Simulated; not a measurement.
# Nd4Ni4, PBE +U: a self-consistent calculation at fixed positions

Program: an electronic-structure code (development build), plane waves with its own PAW datasets. The cell matches entry 1535732 of the Crystallography Open Database, at 1.030 times its volume per atom.

## Input

Lengths are in Å, energies in eV and positions fractional. Keys for the starting density, mixing and convergence are left out.

```yaml
crystal:
  lattice:
    - [5.43718656, 0.0, 0.0]
    - [0.0, 5.43718656, 0.0]
    - [0.0, 0.0, 7.6902258]
  atoms:
    - { symbol: Nd, position: [0.974, 0.033, 0.25] }
    - { symbol: Nd, position: [0.026, 0.967, 0.75] }
    - { symbol: Nd, position: [0.474, 0.467, 0.75] }
    - { symbol: Nd, position: [0.526, 0.533, 0.25] }
    - { symbol: Ni, position: [0.5, 0.0, 0.0] }
    - { symbol: Ni, position: [0.5, 0.0, 0.5] }
    - { symbol: Ni, position: [0.0, 0.5, 0.0] }
    - { symbol: Ni, position: [0.0, 0.5, 0.5] }
kpoints:
  mp_grid: { grid: [4, 4, 3], shift: [0.5, 0.5, 0.0] }
magnetization:
  spin_polarized: true
scf:
  occupations: { method: fermi_dirac }
hamiltonian:
  pseudopotentials: { kind: paw }
  xc: pbe
  hubbard:
    projectors: all-electron-ortho-atomic
    sites:
      - { species: Nd, l: f, u_eff: 5.25 }
      - { species: Ni, l: d, u_eff: 1.69 }
basis:
  ecutwfc: 420
```

## Result

- Free energy: -52675.9815 eV per cell, -6584.4977 eV per atom (its zero depends on the PAW datasets)
- Energy extrapolated to zero smearing: -52675.8307 eV per cell
- Valence electrons: 128
- k-points at the start of the run: 24 (the crystal's symmetry wasn't imposed)
- Spin: collinear
- Total spin moment of the cell: about -12.9 μB

Electrons near each atom are the smooth valence density's integral over a sphere (radii in Å: Nd 1.40, Ni 1.38). The spheres may overlap, only waves up to 11 Å⁻¹ are summed, and the values aren't ionic charges. The spin moments are the program's own, from other spheres that don't overlap.

| Atom | Electrons | Spin moment, μB |
|---|---|---|
| Nd 1 | 11.32 | -3.15 |
| Nd 2 | 11.32 | -3.15 |
| Nd 3 | 11.32 | -3.15 |
| Nd 4 | 11.32 | -3.15 |
| Ni 5 | 17.25 | 0.18 |
| Ni 6 | 17.25 | 0.18 |
| Ni 7 | 17.25 | 0.18 |
| Ni 8 | 17.25 | 0.18 |

Long-wave Fourier components of the smooth valence density, as the integral over the cell of the density times exp(-iG·r), in electrons:

| h k l | d, Å | Re | Im |
|---|---|---|---|
| 1 0 1 | 4.440 | 6.11 | 0.00 |
| 1 0 -1 | 4.440 | -6.11 | 0.00 |
| 0 0 2 | 3.845 | 27.1 | 0.00 |
| 1 1 0 | 3.845 | -28.2 | 0.00 |
| 1 -1 0 | 3.845 | -28.2 | 0.00 |
| 1 1 1 | 3.439 | -6.09 | 0.00 |
| 1 1 -1 | 3.439 | 6.09 | 0.00 |
| 1 -1 1 | 3.439 | 6.09 | 0.00 |
| 1 -1 -1 | 3.439 | -6.09 | 0.00 |
| 1 1 2 | 2.719 | -73.6 | 0.00 |
| 1 1 -2 | 2.719 | -73.6 | 0.00 |
| 1 -1 2 | 2.719 | -73.6 | 0.00 |
| 1 -1 -2 | 2.719 | -73.6 | 0.00 |
| 0 2 0 | 2.719 | 72.4 | 0.00 |

This state isn't known to be the ground state. An open f shell has many self-consistent states, and a run often ends in a higher one.
